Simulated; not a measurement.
# AlPO4, LDA with spin-orbit coupling: a self-consistent calculation at fixed positions

Program: an electronic-structure code (development build), plane waves with its own PAW datasets. The cell matches entry 1544552 of the Crystallography Open Database, at 0.988 times its volume per atom.

## Input

Lengths are in Å, energies in eV and positions fractional. Keys for the starting density, mixing and convergence are left out.

```yaml
crystal:
  lattice:
    - [3.82246336, 0.0, 0.0]
    - [0.0, 2.49585544, 0.0]
    - [0.18234883, 0.0, 4.01552863]
  atoms:
    - { symbol: Al, position: [0.0, 0.0, 0.0] }
    - { symbol: P, position: [0.5, 0.5, 0.5] }
    - { symbol: O, position: [0.69, 0.0, 0.33] }
    - { symbol: O, position: [0.31, 0.0, 0.67] }
    - { symbol: O, position: [0.774, 0.5, 0.814] }
    - { symbol: O, position: [0.226, 0.5, 0.186] }
kpoints:
  mp_grid: { grid: [5, 7, 5], shift: [0.0, 0.0, 0.5] }
magnetization:
  noncollinear: true
  spin_orbit: true
scf:
  occupations: { method: gaussian, width: 0.0569 }
hamiltonian:
  pseudopotentials: { kind: paw_fr }
  xc: lda
basis:
  ecutwfc: 420
```

## Result

- Free energy: -3461.9439 eV per cell, -576.9906 eV per atom (its zero depends on the PAW datasets)
- Energy extrapolated to zero smearing: -3461.9439 eV per cell
- Valence electrons: 32
- k-points at the start of the run: 52
- Spin: spinor wavefunctions, with every site's spin moment under 0.01 μB

Electrons near each atom are the smooth valence density's integral over a sphere (radii in Å: Al 1.40, P 1.39, O 0.95). The spheres may overlap, only waves up to 11 Å⁻¹ are summed, and the values aren't ionic charges.

| Atom | Electrons |
|---|---|
| Al 1 | 6.97 |
| P 2 | 10.98 |
| O 3 | 6.29 |
| O 4 | 6.29 |
| O 5 | 6.13 |
| O 6 | 6.13 |

Long-wave Fourier components of the smooth valence density, as its integral over the cell times exp(-iG·r), in electrons:

| h k l | d, Å | Re | Im |
|---|---|---|---|
| 0 0 1 | 4.016 | -2.19 | 0.00 |
| 1 0 0 | 3.818 | -3.44 | 0.00 |
| 1 0 1 | 2.832 | 2.80 | 0.00 |
| 1 0 -1 | 2.707 | 4.44 | 0.00 |
| 0 1 0 | 2.496 | -0.69 | 0.00 |
| 0 1 1 | 2.120 | -5.38 | 0.00 |
| 0 1 -1 | 2.120 | -5.38 | 0.00 |
| 1 1 0 | 2.089 | -2.98 | 0.00 |
| 1 -1 0 | 2.089 | -2.98 | 0.00 |
| 0 0 2 | 2.008 | -7.30 | 0.00 |
| 2 0 0 | 1.909 | -9.57 | 0.00 |
| 1 1 1 | 1.873 | 10.3 | 0.00 |
| 1 -1 1 | 1.873 | 10.3 | 0.00 |
| 1 1 -1 | 1.835 | -9.19 | 0.00 |

This state isn't known to be the ground state.
